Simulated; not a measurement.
# Ba2I2Na2H6, PBE: a self-consistent calculation at fixed positions

Program: an electronic-structure code (development build), plane waves with its own PAW datasets. The cell is a known structure type with other elements put in, then strained and with its atoms displaced. It was generated, and needn't be a real material.

## Input

Lengths are in Å, energies in eV and positions fractional. Keys for the starting density, mixing and convergence are left out.

```yaml
crystal:
  lattice:
    - [3.325964, 5.612201, -0.11148]
    - [-3.439318, 5.677647, 0.088799]
    - [-0.200709, -0.013123, 6.847193]
  atoms:
    - { symbol: Ba, position: [0.679713, 0.652856, 0.26418] }
    - { symbol: Ba, position: [0.282707, 0.361843, 0.743759] }
    - { symbol: I, position: [0.337375, 0.318383, 0.253225] }
    - { symbol: I, position: [0.689669, 0.637679, 0.759417] }
    - { symbol: Na, position: [0.049326, 0.974595, 0.022725] }
    - { symbol: Na, position: [0.013635, 0.973388, 0.506252] }
    - { symbol: H, position: [0.148429, 0.144962, 0.258234] }
    - { symbol: H, position: [0.84416, 0.319945, 0.782663] }
    - { symbol: H, position: [0.672822, 0.139841, 0.233615] }
    - { symbol: H, position: [0.815302, 0.865753, 0.743163] }
    - { symbol: H, position: [0.126084, 0.707618, 0.262107] }
    - { symbol: H, position: [0.366684, 0.826208, 0.734907] }
kpoints:
  mp_grid: { grid: [3, 3, 3], shift: [0.5, 0.5, 0.0] }
magnetization:
  spin_polarized: false
scf:
  occupations: { method: fermi_dirac }
  lower_state_search: "off"
hamiltonian:
  pseudopotentials: { kind: paw }
  xc: pbe
basis:
  ecutwfc: 420
```

## Result

- Free energy: -29989.3589 eV per cell, -2499.1132 eV per atom (its zero depends on the PAW datasets)
- Energy extrapolated to zero smearing: -29989.2564 eV per cell
- Valence electrons: 78
- k-points at the start of the run: 14
- Spin: not polarised

Electrons near each atom are the smooth valence density's integral over a sphere (radii in Å: Ba 1.40, I 1.40, Na 1.40, H 0.66). The spheres may overlap, only waves up to 11 Å⁻¹ are summed, and the values aren't ionic charges.

| Atom | Electrons |
|---|---|
| Ba 1 | 7.34 |
| Ba 2 | 7.35 |
| I 3 | 15.13 |
| I 4 | 15.20 |
| Na 5 | 8.27 |
| Na 6 | 8.27 |
| H 7 | 0.61 |
| H 8 | 0.62 |
| H 9 | 0.60 |
| H 10 | 0.61 |
| H 11 | 0.60 |
| H 12 | 0.63 |

Long-wave Fourier components of the smooth valence density, as its integral over the cell times exp(-iG·r), in electrons:

| h k l | d, Å | Re | Im |
|---|---|---|---|
| 0 0 1 | 6.838 | -0.46 | -1.00 |
| 0 1 0 | 5.848 | -6.42 | 0.98 |
| 1 0 0 | 5.747 | -0.30 | -2.30 |
| 1 1 0 | 5.644 | -5.32 | -1.85 |
| 0 1 1 | 4.555 | -13.9 | -4.37 |
| 1 0 -1 | 4.518 | 14.0 | -2.57 |
| 1 1 -1 | 4.363 | -14.0 | -1.95 |
| 1 1 1 | 4.343 | 14.3 | -2.87 |
| 0 1 -1 | 4.342 | 13.6 | 4.47 |
| 1 0 1 | 4.290 | -14.5 | 1.40 |
| 0 0 2 | 3.419 | -22.0 | -0.16 |
| 1 -1 0 | 3.378 | 40.9 | -8.31 |
| 1 2 0 | 3.315 | 41.7 | 6.38 |
| 2 1 0 | 3.260 | 40.4 | -2.31 |

This state isn't known to be the ground state.
